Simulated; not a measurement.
# Th2Te2, LDA: a self-consistent calculation at fixed positions

Program: an electronic-structure code (development build), plane waves with its own PAW datasets. The cell is strained, with displaced atoms. It was generated, and needn't be a real material.

## Input

Lengths are in Å, energies in eV and positions fractional. Keys for the starting density, mixing and convergence are left out.

```yaml
crystal:
  lattice:
    - [7.626447, 0.074719, 0.026203]
    - [0.037359, 3.780636, -0.014643]
    - [0.013102, -0.014643, 3.743531]
  atoms:
    - { symbol: Th, position: [0.00015, 0.0042, 0.006948] }
    - { symbol: Th, position: [0.490776, 0.017237, 0.014471] }
    - { symbol: Te, position: [0.244392, 0.535534, 0.488978] }
    - { symbol: Te, position: [0.726275, 0.469754, 0.505432] }
kpoints:
  mp_grid: { grid: [3, 5, 5], shift: [0.5, 0.0, 0.5] }
magnetization:
  spin_polarized: false
scf:
  occupations: { method: fermi_dirac }
  lower_state_search: "off"
hamiltonian:
  pseudopotentials: { kind: paw }
  xc: lda
basis:
  ecutwfc: 420
```

## Result

- Free energy: -39403.6079 eV per cell, -9850.9020 eV per atom (its zero depends on the PAW datasets)
- Energy extrapolated to zero smearing: -39403.5679 eV per cell
- Valence electrons: 56
- k-points at the start of the run: 38
- Spin: not polarised

Electrons near each atom are the smooth valence density's integral over a sphere (radii in Å: Th 1.40, Te 1.40). The spheres may overlap, only waves up to 11 Å⁻¹ are summed, and the values aren't ionic charges.

| Atom | Electrons |
|---|---|
| Th 1 | 8.60 |
| Th 2 | 8.65 |
| Te 3 | 14.34 |
| Te 4 | 14.31 |

Long-wave Fourier components of the smooth valence density, as its integral over the cell times exp(-iG·r), in electrons:

| h k l | d, Å | Re | Im |
|---|---|---|---|
| 1 0 0 | 7.625 | -1.64 | -0.73 |
| 2 0 0 | 3.813 | -10.6 | -3.49 |
| 0 1 0 | 3.780 | -10.7 | -0.41 |
| 0 0 1 | 3.743 | -11.0 | -1.17 |
| 1 1 0 | 3.414 | 5.45 | 0.51 |
| 1 0 1 | 3.370 | 0.08 | -0.06 |
| 1 -1 0 | 3.360 | -3.06 | -1.02 |
| 1 0 -1 | 3.351 | 2.27 | -0.36 |
| 2 1 0 | 2.711 | 21.9 | 2.64 |
| 2 0 1 | 2.681 | 22.4 | 3.32 |
| 0 1 -1 | 2.670 | 22.0 | -0.55 |
| 2 0 -1 | 2.662 | 22.0 | 3.46 |
| 2 -1 0 | 2.658 | 21.9 | 4.03 |
| 0 1 1 | 2.649 | 22.1 | -0.74 |

This state isn't known to be the ground state.
